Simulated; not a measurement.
# Zn2S2, a composed functional: a self-consistent calculation at fixed positions

Program: an electronic-structure code (development build), plane waves with its own PAW datasets. The cell matches entry 1011196 of the Crystallography Open Database, at 1.008 times its volume per atom.

## Input

Lengths are in Å, energies in eV and positions fractional. Keys for the starting density, mixing and convergence are left out.

```yaml
crystal:
  lattice:
    - [3.84595457, 0.0, 0.0]
    - [-1.92297728, 3.3306909, 0.0]
    - [0.0, 0.0, 6.29328906]
  atoms:
    - { symbol: Zn, position: [0.3333, 0.6667, 0.0] }
    - { symbol: Zn, position: [0.6666, 0.3333, 0.5] }
    - { symbol: S, position: [0.3333, 0.6667, 0.375] }
    - { symbol: S, position: [0.6666, 0.3333, 0.875] }
kpoints:
  mp_grid: { grid: [5, 5, 3], shift: [0.0, 0.0, 0.0] }
magnetization:
  spin_polarized: false
scf:
  occupations: { method: fermi_dirac }
  lower_state_search: "off"
hamiltonian:
  pseudopotentials: { kind: paw }
  xc:
    exchange: { pbe: { weight: 1.0, kappa: 1.298, mu: 0.1401 } }
    correlation: pbe
basis:
  ecutwfc: 420
```

## Result

- Free energy: -8347.2638 eV per cell, -2086.8160 eV per atom (its zero depends on the PAW datasets)
- Energy extrapolated to zero smearing: -8347.2638 eV per cell
- Valence electrons: 36
- k-points at the start of the run: 18
- Spin: not polarised

Electrons near each atom are the smooth valence density's integral over a sphere (radii in Å: Zn 1.40, S 1.32). The spheres may overlap, only waves up to 11 Å⁻¹ are summed, and the values aren't ionic charges.

| Atom | Electrons |
|---|---|
| Zn 1 | 11.41 |
| Zn 2 | 11.41 |
| S 3 | 5.42 |
| S 4 | 5.42 |

Long-wave Fourier components of the smooth valence density, as its integral over the cell times exp(-iG·r), in electrons:

| h k l | d, Å | Re | Im |
|---|---|---|---|
| 1 0 0 | 3.331 | -12.0 | 0.00 |
| 1 -1 0 | 3.331 | -12.0 | 0.00 |
| 0 1 0 | 3.331 | -12.0 | 0.00 |
| 0 0 2 | 3.147 | 17.2 | 5.72 |
| 1 0 1 | 2.944 | -3.11 | -11.3 |
| 1 0 -1 | 2.944 | 3.12 | -11.3 |
| 1 -1 1 | 2.944 | 3.11 | 11.3 |
| 1 -1 -1 | 2.944 | -3.12 | 11.3 |
| 0 1 1 | 2.944 | 3.12 | 11.3 |
| 0 1 -1 | 2.944 | -3.12 | 11.3 |
| 1 0 2 | 2.287 | -7.10 | -1.35 |
| 1 0 -2 | 2.287 | -7.10 | 1.34 |
| 1 -1 2 | 2.287 | -7.10 | -1.35 |
| 1 -1 -2 | 2.287 | -7.10 | 1.34 |

This state isn't known to be the ground state.
